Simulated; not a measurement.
# Yb2N2, r2SCAN: a self-consistent calculation at fixed positions

Program: an electronic-structure code (development build), plane waves with its own PAW datasets. The cell is a known structure type with other elements put in, at an estimated volume. It was generated, and needn't be a real material.

## Input

Lengths are in Å, energies in eV and positions fractional. Keys for the starting density, mixing and convergence are left out.

```yaml
crystal:
  lattice:
    - [4.76613302, 2.38306651, 2.38306651]
    - [2.38306651, 4.76613302, 2.38306651]
    - [2.38306651, 2.38306651, 4.76613302]
  atoms:
    - { symbol: Yb, position: [0.0, 0.0, 0.0], spin: 1.0 }
    - { symbol: Yb, position: [0.5, 0.5, 0.5], spin: -1.0 }
    - { symbol: "N", position: [0.25, 0.25, 0.25] }
    - { symbol: "N", position: [0.75, 0.75, 0.75] }
kpoints:
  mp_grid: { grid: [6, 6, 6], shift: [0.5, 0.5, 0.5] }
magnetization:
  spin_polarized: true
scf:
  occupations: { method: fermi_dirac }
hamiltonian:
  pseudopotentials: { kind: paw }
  xc: r2scan
basis:
  ecutwfc: 500
```

## Result

- Free energy: -28387.6199 eV per cell, -7096.9050 eV per atom (its zero depends on the PAW datasets)
- Energy extrapolated to zero smearing: -28387.5723 eV per cell
- Valence electrons: 58
- k-points at the start of the run: 108 (the crystal's symmetry wasn't imposed)
- Spin: collinear
- Total spin moment of the cell: about 0.0 μB

Electrons near each atom are the smooth valence density's integral over a sphere (radii in Å: Yb 1.40, N 1.02). The spheres may overlap, only waves up to 11 Å⁻¹ are summed, and the values aren't ionic charges. The spin moments are the program's own, from other spheres that don't overlap.

| Atom | Electrons | Spin moment, μB |
|---|---|---|
| Yb 1 | 22.18 | 0.80 |
| Yb 2 | 22.18 | -0.80 |
| N 3 | 4.90 | 0.00 |
| N 4 | 4.90 | 0.00 |

Long-wave Fourier components of the smooth valence density, as its integral over the cell times exp(-iG·r), in electrons:

| h k l | d, Å | Re | Im |
|---|---|---|---|
| 1 0 1 | 2.752 | 24.4 | 0.00 |
| 2 2 2 | 2.752 | 24.4 | 0.00 |
| 0 1 1 | 2.752 | 24.4 | 0.00 |
| 1 1 0 | 2.752 | 24.4 | 0.00 |
| 1 1 2 | 2.383 | 33.4 | 0.00 |
| 1 2 1 | 2.383 | 33.4 | 0.00 |
| 2 1 1 | 2.383 | 33.4 | 0.00 |
| 3 2 3 | 1.685 | 21.7 | 0.00 |
| 3 3 2 | 1.685 | 21.7 | 0.00 |
| 0 1 -1 | 1.685 | 21.7 | 0.00 |
| 2 3 3 | 1.685 | 21.7 | 0.00 |
| 1 -1 0 | 1.685 | 21.7 | 0.00 |
| 1 0 -1 | 1.685 | 21.7 | 0.00 |
| 1 1 -1 | 1.454 | 0.04 | 0.00 |

This state isn't known to be the ground state.
